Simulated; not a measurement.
# SeCs2Br6, PBEsol: a self-consistent calculation at fixed positions

Program: an electronic-structure code (development build), plane waves with its own PAW datasets. The cell is a known structure type with other elements put in, at an estimated volume. It was generated, and needn't be a real material.

## Input

Lengths are in Å, energies in eV and positions fractional. Keys for the starting density, mixing and convergence are left out.

```yaml
crystal:
  lattice:
    - [0.0, 5.274917, 5.274917]
    - [5.274917, 0.0, 5.274917]
    - [5.274917, 5.274917, 0.0]
  atoms:
    - { symbol: Se, position: [0.0, 0.0, 0.0] }
    - { symbol: Cs, position: [0.25, 0.25, 0.25] }
    - { symbol: Cs, position: [0.75, 0.75, 0.75] }
    - { symbol: Br, position: [0.765, 0.235, 0.235] }
    - { symbol: Br, position: [0.235, 0.765, 0.235] }
    - { symbol: Br, position: [0.235, 0.765, 0.765] }
    - { symbol: Br, position: [0.765, 0.235, 0.765] }
    - { symbol: Br, position: [0.235, 0.235, 0.765] }
    - { symbol: Br, position: [0.765, 0.765, 0.235] }
kpoints:
  mp_grid: { grid: [3, 3, 3], shift: [0.0, 0.0, 0.0] }
magnetization:
  spin_polarized: false
scf:
  occupations: { method: gaussian, width: 0.0794 }
  lower_state_search: "off"
hamiltonian:
  pseudopotentials: { kind: paw }
  xc: pbesol
basis:
  ecutwfc: 420
```

## Result

- Free energy: -33023.2465 eV per cell, -3669.2496 eV per atom (its zero depends on the PAW datasets)
- Energy extrapolated to zero smearing: -33023.2465 eV per cell
- Valence electrons: 76
- k-points at the start of the run: 4
- Spin: not polarised

Electrons near each atom are the smooth valence density's integral over a sphere (radii in Å: Se 1.40, Cs 1.40, Br 1.40). The spheres may overlap, only waves up to 11 Å⁻¹ are summed, and the values aren't ionic charges.

| Atom | Electrons |
|---|---|
| Se 1 | 15.02 |
| Cs 2 | 6.67 |
| Cs 3 | 6.67 |
| Br 4 | 6.09 |
| Br 5 | 6.09 |
| Br 6 | 6.09 |
| Br 7 | 6.09 |
| Br 8 | 6.09 |
| Br 9 | 6.09 |

Long-wave Fourier components of the smooth valence density, as its integral over the cell times exp(-iG·r), in electrons:

| h k l | d, Å | Re | Im |
|---|---|---|---|
| 0 0 1 | 6.091 | 17.4 | 0.00 |
| 0 1 0 | 6.091 | 17.4 | 0.00 |
| 1 0 0 | 6.091 | 17.4 | 0.00 |
| 1 1 1 | 6.091 | 17.4 | 0.00 |
| 0 1 1 | 5.275 | 12.2 | 0.00 |
| 1 0 1 | 5.275 | 12.2 | 0.00 |
| 1 1 0 | 5.275 | 12.2 | 0.00 |
| 0 1 -1 | 3.730 | 12.8 | 0.00 |
| 1 0 -1 | 3.730 | 12.8 | 0.00 |
| 1 1 2 | 3.730 | 12.8 | 0.00 |
| 1 2 1 | 3.730 | 12.8 | 0.00 |
| 1 -1 0 | 3.730 | 12.8 | 0.00 |
| 2 1 1 | 3.730 | 12.8 | 0.00 |
| 0 1 2 | 3.181 | 10.4 | 0.00 |

This state isn't known to be the ground state.
